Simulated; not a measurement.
# YAs, revPBE: a self-consistent calculation at fixed positions

Program: an electronic-structure code (development build), plane waves with its own PAW datasets. The cell is a slab in vacuum. It was generated, and needn't be a real material.

## Input

Lengths are in Å, energies in eV and positions fractional. Keys for the starting density, mixing and convergence are left out.

```yaml
crystal:
  lattice:
    - [4.026191, 0.0, 0.0]
    - [0.005617, 4.027307, 0.0]
    - [0.0, 0.0, 12.044271]
  atoms:
    - { symbol: "Y", position: [0.216301, 0.809375, 0.149272] }
    - { symbol: As, position: [0.693218, 0.283271, 0.124591] }
kpoints:
  mp_grid: { grid: [5, 5, 1], shift: [0.5, 0.5, 0.0] }
magnetization:
  spin_polarized: false
scf:
  occupations: { method: fermi_dirac }
  lower_state_search: "off"
hamiltonian:
  pseudopotentials: { kind: paw }
  xc: revpbe
basis:
  ecutwfc: 420
```

## Result

- Free energy: -8715.3627 eV per cell, -4357.6813 eV per atom (its zero depends on the PAW datasets)
- Energy extrapolated to zero smearing: -8715.3622 eV per cell
- Valence electrons: 26
- k-points at the start of the run: 13
- Spin: not polarised

Electrons near each atom are the smooth valence density's integral over a sphere (radii in Å: Y 1.40, As 1.40). The spheres may overlap, only waves up to 11 Å⁻¹ are summed, and the values aren't ionic charges.

| Atom | Electrons |
|---|---|
| Y 1 | 8.79 |
| As 2 | 14.14 |

Long-wave Fourier components of the smooth valence density, as its integral over the cell times exp(-iG·r), in electrons:

| h k l | d, Å | Re | Im |
|---|---|---|---|
| 0 0 1 | 12.044 | 16.5 | -18.6 |
| 0 0 2 | 6.022 | -2.56 | -21.9 |
| 0 1 0 | 4.027 | -0.04 | -5.56 |
| 1 0 0 | 4.026 | -2.82 | 4.74 |
| 0 0 3 | 4.015 | -15.1 | -10.7 |
| 0 1 1 | 3.819 | -3.55 | -4.71 |
| 0 1 -1 | 3.819 | 2.94 | -4.32 |
| 1 0 1 | 3.818 | 0.57 | 5.80 |
| 1 0 -1 | 3.818 | -4.75 | 2.18 |
| 0 1 2 | 3.348 | -5.98 | -1.47 |
| 0 1 -2 | 3.348 | 4.70 | -1.83 |
| 1 0 2 | 3.347 | 4.25 | 4.34 |
| 1 0 -2 | 3.347 | -5.00 | -0.87 |
| 0 0 4 | 3.011 | -14.7 | 3.13 |

This state isn't known to be the ground state.
